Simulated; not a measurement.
# Si2Mn2Nd, PBE +U: a self-consistent calculation at fixed positions

Program: an electronic-structure code (development build), plane waves with its own PAW datasets. The cell matches entry 1541143 of the Crystallography Open Database, at 0.998 times its volume per atom.

## Input

Lengths are in Å, energies in eV and positions fractional. Keys for the starting density, mixing and convergence are left out.

```yaml
crystal:
  lattice:
    - [-2.00008373, 2.00008373, 5.35420865]
    - [2.00008373, -2.00008373, 5.35420865]
    - [2.00008373, 2.00008373, -5.35420865]
  atoms:
    - { symbol: Si, position: [0.378, 0.378, 0.0] }
    - { symbol: Si, position: [0.622, 0.622, 0.0] }
    - { symbol: Mn, position: [0.75, 0.25, 0.5], spin: 4.5 }
    - { symbol: Mn, position: [0.25, 0.75, 0.5], spin: 4.5 }
    - { symbol: Nd, position: [0.0, 0.0, 0.0], spin: -3.0 }
kpoints:
  mp_grid: { grid: [5, 5, 6], shift: [0.0, 0.0, 0.5] }
magnetization:
  spin_polarized: true
scf:
  occupations: { method: gaussian, width: 0.1164 }
hamiltonian:
  pseudopotentials: { kind: paw }
  xc: pbe
  hubbard:
    projectors: all-electron-ortho-atomic
    sites:
      - { species: Mn, l: d, u_eff: 6.14 }
      - { species: Nd, l: f, u_eff: 6.23 }
basis:
  ecutwfc: 420
```

## Result

- Free energy: -16396.0568 eV per cell, -3279.2114 eV per atom (its zero depends on the PAW datasets)
- Energy extrapolated to zero smearing: -16396.0517 eV per cell
- Valence electrons: 52
- k-points at the start of the run: 75 (the crystal's symmetry wasn't imposed)
- Spin: collinear
- Total spin moment of the cell: about 5.2 μB

Electrons near each atom are the smooth valence density's integral over a sphere (radii in Å: Si 1.40, Mn 1.40, Nd 1.40). The spheres may overlap, only waves up to 11 Å⁻¹ are summed, and the values aren't ionic charges. The spin moments are the program's own, from other spheres that don't overlap.

| Atom | Electrons | Spin moment, μB |
|---|---|---|
| Si 1 | 3.73 | -0.13 |
| Si 2 | 3.73 | -0.13 |
| Mn 3 | 14.51 | 4.03 |
| Mn 4 | 14.51 | 4.03 |
| Nd 5 | 11.55 | -3.06 |

Long-wave Fourier components of the smooth valence density, as its integral over the cell times exp(-iG·r), in electrons:

| h k l | d, Å | Re | Im |
|---|---|---|---|
| 1 1 -1 | 5.354 | -15.3 | 0.00 |
| 0 1 0 | 3.747 | 5.67 | 0.00 |
| 0 1 -1 | 3.747 | 5.66 | 0.00 |
| 1 0 0 | 3.747 | 5.66 | 0.00 |
| 1 0 -1 | 3.747 | 5.66 | 0.00 |
| 0 0 1 | 2.829 | -12.1 | 0.00 |
| 1 -1 0 | 2.829 | -12.1 | 0.00 |
| 2 2 -2 | 2.677 | 23.0 | 0.00 |
| 1 2 -2 | 2.663 | 6.52 | 0.00 |
| 1 2 -1 | 2.663 | 6.52 | 0.00 |
| 2 1 -2 | 2.663 | 6.52 | 0.00 |
| 2 1 -1 | 2.663 | 6.52 | 0.00 |
| 0 2 -1 | 2.501 | 23.2 | 0.00 |
| 1 1 0 | 2.501 | 23.1 | 0.00 |

This state isn't known to be the ground state. An open f shell has many self-consistent states, and a run often ends in a higher one.
